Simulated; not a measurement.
# Hf2Te2Sn2ZnO4C4H4, PBE: a self-consistent calculation at fixed positions

Program: an electronic-structure code (development build), plane waves with its own PAW datasets. The cell is a stack of two films. It was generated, and needn't be a real material.

## Input

Lengths are in Å, energies in eV and positions fractional. Keys for the starting density, mixing and convergence are left out.

```yaml
crystal:
  lattice:
    - [7.926523, -0.004164, -0.042833]
    - [-0.156243, 4.432236, -0.112134]
    - [-0.048762, -0.22853, 8.938016]
  atoms:
    - { symbol: Hf, position: [0.524826, 0.635309, 0.335734] }
    - { symbol: Hf, position: [0.031168, 0.129931, 0.121436] }
    - { symbol: Te, position: [0.918065, 0.619681, 0.345575] }
    - { symbol: Te, position: [0.667606, 0.136427, 0.110544] }
    - { symbol: Sn, position: [0.285385, 0.644578, 0.108442] }
    - { symbol: Sn, position: [0.288099, 0.126224, 0.334061] }
    - { symbol: Zn, position: [0.910814, 0.749465, 0.640226] }
    - { symbol: O, position: [0.349905, 0.108187, 0.897686] }
    - { symbol: O, position: [0.676184, 0.967523, 0.67069] }
    - { symbol: C, position: [0.317752, 0.155803, 0.639267] }
    - { symbol: C, position: [0.505837, 0.361177, 0.641497] }
    - { symbol: H, position: [0.208669, 0.29142, 0.598667] }
    - { symbol: H, position: [0.513177, 0.445666, 0.557252] }
    - { symbol: H, position: [0.348731, 0.010909, 0.567033] }
    - { symbol: H, position: [0.485827, 0.514657, 0.727359] }
    - { symbol: C, position: [0.261422, 0.035652, 0.79018] }
    - { symbol: C, position: [0.684456, 0.238984, 0.669738] }
    - { symbol: O, position: [0.115852, 0.859524, 0.785251] }
    - { symbol: O, position: [0.844542, 0.381234, 0.691011] }
kpoints:
  mp_grid: { grid: [3, 4, 2], shift: [0.0, 0.5, 0.5] }
magnetization:
  spin_polarized: false
scf:
  occupations: { method: fermi_dirac }
  lower_state_search: "off"
hamiltonian:
  pseudopotentials: { kind: paw }
  xc: pbe
basis:
  ecutwfc: 420
```

## Result

- Free energy: -64099.0362 eV per cell, -3373.6335 eV per atom (its zero depends on the PAW datasets)
- Energy extrapolated to zero smearing: -64098.9404 eV per cell
- Valence electrons: 168
- k-points at the start of the run: 12
- Spin: not polarised

Electrons near each atom are the smooth valence density's integral over a sphere (radii in Å: Hf 1.40, Te 1.40, Sn 1.40, Zn 1.40, O 0.95, C 1.06, H 0.66). The spheres may overlap, only waves up to 11 Å⁻¹ are summed, and the values aren't ionic charges.

| Atom | Electrons |
|---|---|
| Hf 1 | 23.85 |
| Hf 2 | 23.82 |
| Te 3 | 14.13 |
| Te 4 | 14.10 |
| Sn 5 | 12.34 |
| Sn 6 | 12.48 |
| Zn 7 | 11.67 |
| O 8 | 5.99 |
| O 9 | 6.03 |
| C 10 | 4.59 |
| C 11 | 4.77 |
| H 12 | 0.81 |
| H 13 | 1.26 |
| H 14 | 1.13 |
| H 15 | 0.97 |
| C 16 | 5.42 |
| C 17 | 5.31 |
| O 18 | 5.79 |
| O 19 | 5.83 |

Long-wave Fourier components of the smooth valence density, as its integral over the cell times exp(-iG·r), in electrons:

| h k l | d, Å | Re | Im |
|---|---|---|---|
| 0 0 1 | 8.929 | -2.64 | -36.2 |
| 1 0 0 | 7.921 | 1.49 | -3.64 |
| 1 0 -1 | 5.963 | 19.9 | -19.9 |
| 1 0 1 | 5.888 | 5.44 | -8.08 |
| 0 0 2 | 4.464 | -31.3 | -23.9 |
| 0 1 0 | 4.428 | 11.0 | -0.98 |
| 0 1 -1 | 4.050 | 20.3 | -31.8 |
| 2 0 0 | 3.961 | 15.2 | 4.79 |
| 1 -1 0 | 3.926 | 17.7 | -8.31 |
| 1 0 -2 | 3.910 | -12.2 | 22.8 |
| 0 1 1 | 3.889 | 25.1 | -11.8 |
| 1 0 2 | 3.868 | 14.6 | -28.1 |
| 1 1 0 | 3.807 | 7.99 | -14.6 |
| 1 -1 1 | 3.647 | 14.1 | 5.78 |

This state isn't known to be the ground state.
